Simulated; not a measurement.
# Zn2CdSr2, a composed functional: a self-consistent calculation at fixed positions

Program: an electronic-structure code (development build), plane waves with its own PAW datasets. The cell is a known structure type with other elements put in, then strained and with its atoms displaced. It was generated, and needn't be a real material.

## Input

Lengths are in Å, energies in eV and positions fractional. Keys for the starting density, mixing and convergence are left out.

```yaml
crystal:
  lattice:
    - [-2.235791, 2.901951, 4.488907]
    - [4.448749, 0.000802, -0.011849]
    - [2.236835, 2.969892, -4.532279]
  atoms:
    - { symbol: Zn, position: [0.726655, 0.488889, 0.731032] }
    - { symbol: Zn, position: [0.24474, 0.486565, 0.261968] }
    - { symbol: Cd, position: [0.016661, 0.96882, 0.006793] }
    - { symbol: Sr, position: [0.681462, 0.169692, 0.310279] }
    - { symbol: Sr, position: [0.285757, 0.806121, 0.682507] }
kpoints:
  mp_grid: { grid: [2, 3, 2], shift: [0, 0, 0] }
magnetization:
  spin_polarized: false
scf:
  occupations: { method: fermi_dirac }
hamiltonian:
  pseudopotentials: { kind: paw }
  xc: { preset: r2scan0, exx: 0.337 }
basis:
  ecutwfc: 500
```

## Result

The hybrid ran on the mesh above. Its free energy and density were then corrected to a 4×5×4 mesh, by adding the change that an r2SCAN run showed between the two meshes.

- Free energy: -22025.1223 eV per cell, -4405.0245 eV per atom (its zero depends on the PAW datasets)
- Valence electrons: 64
- k-points at the start of the run: 8
- Spin: not polarised

Electrons near each atom are the smooth valence density's integral over a sphere (radii in Å: Zn 1.40, Cd 1.40, Sr 1.40). The spheres may overlap, only waves up to 11 Å⁻¹ are summed, and the values aren't ionic charges.

| Atom | Electrons |
|---|---|
| Zn 1 | 11.27 |
| Zn 2 | 11.35 |
| Cd 3 | 18.96 |
| Sr 4 | 8.13 |
| Sr 5 | 8.13 |

Long-wave Fourier components of the smooth valence density, as its integral over the cell times exp(-iG·r), in electrons:

| h k l | d, Å | Re | Im |
|---|---|---|---|
| 0 0 1 | 4.953 | 9.49 | -0.90 |
| 1 0 0 | 4.886 | 11.2 | -2.37 |
| 1 0 -1 | 4.504 | 26.8 | -0.46 |
| 1 -1 -1 | 3.997 | -0.43 | -3.86 |
| 0 1 0 | 3.980 | 1.26 | 1.96 |
| 0 1 1 | 3.546 | 5.58 | 1.38 |
| 1 -1 0 | 3.545 | 4.62 | -4.72 |
| 1 0 1 | 2.936 | 5.62 | -2.68 |
| 1 -1 -2 | 2.804 | 21.1 | -2.93 |
| 0 1 -1 | 2.792 | 19.8 | 3.43 |
| 2 -1 -1 | 2.780 | 19.0 | -3.78 |
| 1 1 0 | 2.769 | 19.4 | 2.38 |
| 1 0 -2 | 2.690 | 17.4 | 0.09 |
| 2 0 -1 | 2.658 | 18.6 | -0.82 |

This state isn't known to be the ground state.
